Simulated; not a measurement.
# CsClO4, a composed functional: a self-consistent calculation at fixed positions

Program: an electronic-structure code (development build), plane waves with its own PAW datasets. The cell is a slab in vacuum. It was generated, and needn't be a real material.

## Input

Lengths are in Å, energies in eV and positions fractional. Keys for the starting density, mixing and convergence are left out.

```yaml
crystal:
  lattice:
    - [7.757811, 0.0, 0.0]
    - [-0.030862, -5.508526, 0.0]
    - [0.0, 0.0, 14.172805]
  atoms:
    - { symbol: Cs, position: [0.605411, 0.853297, 0.079449] }
    - { symbol: Cl, position: [0.123909, 0.901674, 0.052354] }
    - { symbol: O, position: [0.233507, 0.166985, 0.046286] }
    - { symbol: O, position: [0.451951, 0.389344, 0.158598] }
    - { symbol: O, position: [0.003977, 0.875358, 0.13775] }
    - { symbol: O, position: [0.271067, 0.623572, 0.047117] }
kpoints:
  mp_grid: { grid: [3, 3, 1], shift: [0.5, 0.5, 0.0] }
magnetization:
  spin_polarized: false
scf:
  occupations: { method: fermi_dirac }
  lower_state_search: "off"
hamiltonian:
  pseudopotentials: { kind: paw }
  xc:
    exchange: { pbe: { weight: 1.0, kappa: 0.787, mu: 0.2596 } }
    correlation: lyp
basis:
  ecutwfc: 420
```

## Result

- Free energy: -9064.4247 eV per cell, -1510.7375 eV per atom (its zero depends on the PAW datasets)
- Energy extrapolated to zero smearing: -9064.2852 eV per cell
- Valence electrons: 40
- k-points at the start of the run: 5
- Spin: not polarised

Electrons near each atom are the smooth valence density's integral over a sphere (radii in Å: Cs 1.40, Cl 1.28, O 0.95). The spheres may overlap, only waves up to 11 Å⁻¹ are summed, and the values aren't ionic charges.

| Atom | Electrons |
|---|---|
| Cs 1 | 6.65 |
| Cl 2 | 7.17 |
| O 3 | 5.46 |
| O 4 | 5.16 |
| O 5 | 5.70 |
| O 6 | 5.32 |

Long-wave Fourier components of the smooth valence density, as its integral over the cell times exp(-iG·r), in electrons:

| h k l | d, Å | Re | Im |
|---|---|---|---|
| 0 0 1 | 14.173 | 32.1 | -19.3 |
| 1 0 0 | 7.758 | -1.39 | -13.4 |
| 0 0 2 | 7.086 | 14.7 | -26.8 |
| 1 0 1 | 6.805 | -4.47 | -10.5 |
| 1 0 -1 | 6.805 | 3.81 | -13.7 |
| 0 1 0 | 5.508 | 6.36 | 7.32 |
| 1 0 2 | 5.232 | -5.21 | -8.07 |
| 1 0 -2 | 5.232 | 8.17 | -10.4 |
| 0 1 1 | 5.134 | 8.98 | 4.57 |
| 0 1 -1 | 5.134 | 3.21 | 8.64 |
| 0 0 3 | 4.724 | 0.08 | -21.3 |
| 1 -1 0 | 4.503 | 11.1 | -3.06 |
| 1 1 0 | 4.480 | 6.12 | 6.18 |
| 0 1 2 | 4.349 | 9.99 | 0.22 |

This state isn't known to be the ground state.
